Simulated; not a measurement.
# Co2ScSn, r2SCAN: a self-consistent calculation at fixed positions

Program: an electronic-structure code (development build), plane waves with its own PAW datasets. The cell is a slab in vacuum. It was generated, and needn't be a real material.

## Input

Lengths are in Å, energies in eV and positions fractional. Keys for the starting density, mixing and convergence are left out.

```yaml
crystal:
  lattice:
    - [4.357688, 0.0, 0.0]
    - [-6.6e-05, 4.352799, 0.0]
    - [0.0, 0.0, 18.5722358]
  atoms:
    - { symbol: Co, position: [0.114044, 0.358552, 0.4583853] }
    - { symbol: Co, position: [0.634554, 0.881692, 0.45767242] }
    - { symbol: Sc, position: [0.119692, 0.887308, 0.54232759] }
    - { symbol: Sn, position: [0.628046, 0.375858, 0.53919022] }
kpoints:
  mp_grid: { grid: [4, 4, 1], shift: [0.5, 0.0, 0.0] }
magnetization:
  spin_polarized: false
scf:
  occupations: { method: fermi_dirac }
  lower_state_search: "off"
hamiltonian:
  pseudopotentials: { kind: paw }
  xc: r2scan
efield:
  axis: 3
  dipole_correction: true
basis:
  ecutwfc: 500
```

## Result

- Free energy: -18438.5536 eV per cell, -4609.6384 eV per atom (its zero depends on the PAW datasets)
- Energy extrapolated to zero smearing: -18438.4880 eV per cell
- Valence electrons: 59
- k-points at the start of the run: 8
- Spin: not polarised

Electrons near each atom are the smooth valence density's integral over a sphere (radii in Å: Co 1.39, Sc 1.40, Sn 1.40). The spheres may overlap, only waves up to 11 Å⁻¹ are summed, and the values aren't ionic charges.

| Atom | Electrons |
|---|---|
| Co 1 | 16.36 |
| Co 2 | 16.34 |
| Sc 3 | 9.50 |
| Sn 4 | 12.39 |

Long-wave Fourier components of the smooth valence density, as its integral over the cell times exp(-iG·r), in electrons:

| h k l | d, Å | Re | Im |
|---|---|---|---|
| 0 0 1 | 18.572 | -56.3 | -2.61 |
| 0 0 2 | 9.286 | 48.7 | 5.18 |
| 0 0 3 | 6.191 | -37.8 | -7.55 |
| 0 0 4 | 4.643 | 25.1 | 9.44 |
| 1 0 0 | 4.358 | -0.16 | 3.51 |
| 0 1 0 | 4.353 | 0.11 | -3.72 |
| 1 0 1 | 4.242 | 0.03 | -3.97 |
| 1 0 -1 | 4.242 | 0.24 | -2.71 |
| 0 1 1 | 4.238 | 0.08 | 2.81 |
| 0 1 -1 | 4.238 | -0.29 | 4.31 |
| 1 0 2 | 3.945 | 0.09 | 4.03 |
| 1 0 -2 | 3.945 | -0.23 | 1.73 |
| 0 1 2 | 3.941 | -0.23 | -1.76 |
| 0 1 -2 | 3.941 | 0.38 | -4.51 |

This state isn't known to be the ground state.
